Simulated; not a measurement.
# ZnWO6Sr2, a composed functional: a self-consistent calculation at fixed positions

Program: an electronic-structure code (development build), plane waves with its own PAW datasets. The cell matches entry 1541623 of the Crystallography Open Database, at 1.035 times its volume per atom.

## Input

Lengths are in Å, energies in eV and positions fractional. Keys for the starting density, mixing and convergence are left out.

```yaml
crystal:
  lattice:
    - [0.0, 4.02435993, 4.02435993]
    - [4.02435993, 0.0, 4.02435993]
    - [4.02435993, 4.02435993, 0.0]
  atoms:
    - { symbol: Zn, position: [0.5, 0.5, 0.5] }
    - { symbol: W, position: [0.0, 0.0, 0.0] }
    - { symbol: O, position: [0.725, 0.275, 0.275] }
    - { symbol: O, position: [0.275, 0.725, 0.275] }
    - { symbol: O, position: [0.275, 0.725, 0.725] }
    - { symbol: O, position: [0.725, 0.275, 0.725] }
    - { symbol: O, position: [0.275, 0.275, 0.725] }
    - { symbol: O, position: [0.725, 0.725, 0.275] }
    - { symbol: Sr, position: [0.25, 0.25, 0.25] }
    - { symbol: Sr, position: [0.75, 0.75, 0.75] }
kpoints:
  mp_grid: { grid: [4, 4, 4], shift: [0.0, 0.0, 0.0] }
magnetization:
  spin_polarized: false
scf:
  occupations: { method: fermi_dirac }
  lower_state_search: "off"
hamiltonian:
  pseudopotentials: { kind: paw }
  xc: { exchange: { pbe: 0.49, b88: 0.51 }, correlation: lyp }
basis:
  ecutwfc: 420
```

## Result

- Free energy: -24230.5270 eV per cell, -2423.0527 eV per atom (its zero depends on the PAW datasets)
- Energy extrapolated to zero smearing: -24230.4844 eV per cell
- Valence electrons: 82
- k-points at the start of the run: 8
- Spin: not polarised

Electrons near each atom are the smooth valence density's integral over a sphere (radii in Å: Zn 1.40, W 1.40, O 0.95, Sr 1.40). The spheres may overlap, only waves up to 11 Å⁻¹ are summed, and the values aren't ionic charges.

| Atom | Electrons |
|---|---|
| Zn 1 | 14.00 |
| W 2 | 11.93 |
| O 3 | 5.66 |
| O 4 | 5.66 |
| O 5 | 5.66 |
| O 6 | 5.66 |
| O 7 | 5.66 |
| O 8 | 5.66 |
| Sr 9 | 7.98 |
| Sr 10 | 7.98 |

Long-wave Fourier components of the smooth valence density, as its integral over the cell times exp(-iG·r), in electrons:

| h k l | d, Å | Re | Im |
|---|---|---|---|
| 0 0 1 | 4.647 | -4.95 | 0.00 |
| 0 1 0 | 4.647 | -4.95 | 0.00 |
| 1 0 0 | 4.647 | -4.95 | 0.00 |
| 1 1 1 | 4.647 | -4.95 | 0.00 |
| 0 1 1 | 4.024 | 17.3 | 0.00 |
| 1 0 1 | 4.024 | 17.3 | 0.00 |
| 1 1 0 | 4.024 | 17.3 | 0.00 |
| 0 1 -1 | 2.846 | 15.6 | 0.00 |
| 1 0 -1 | 2.846 | 15.6 | 0.00 |
| 1 1 2 | 2.846 | 15.6 | 0.00 |
| 1 2 1 | 2.846 | 15.6 | 0.00 |
| 1 -1 0 | 2.846 | 15.6 | 0.00 |
| 2 1 1 | 2.846 | 15.6 | 0.00 |
| 0 1 2 | 2.427 | -0.90 | 0.00 |

This state isn't known to be the ground state.
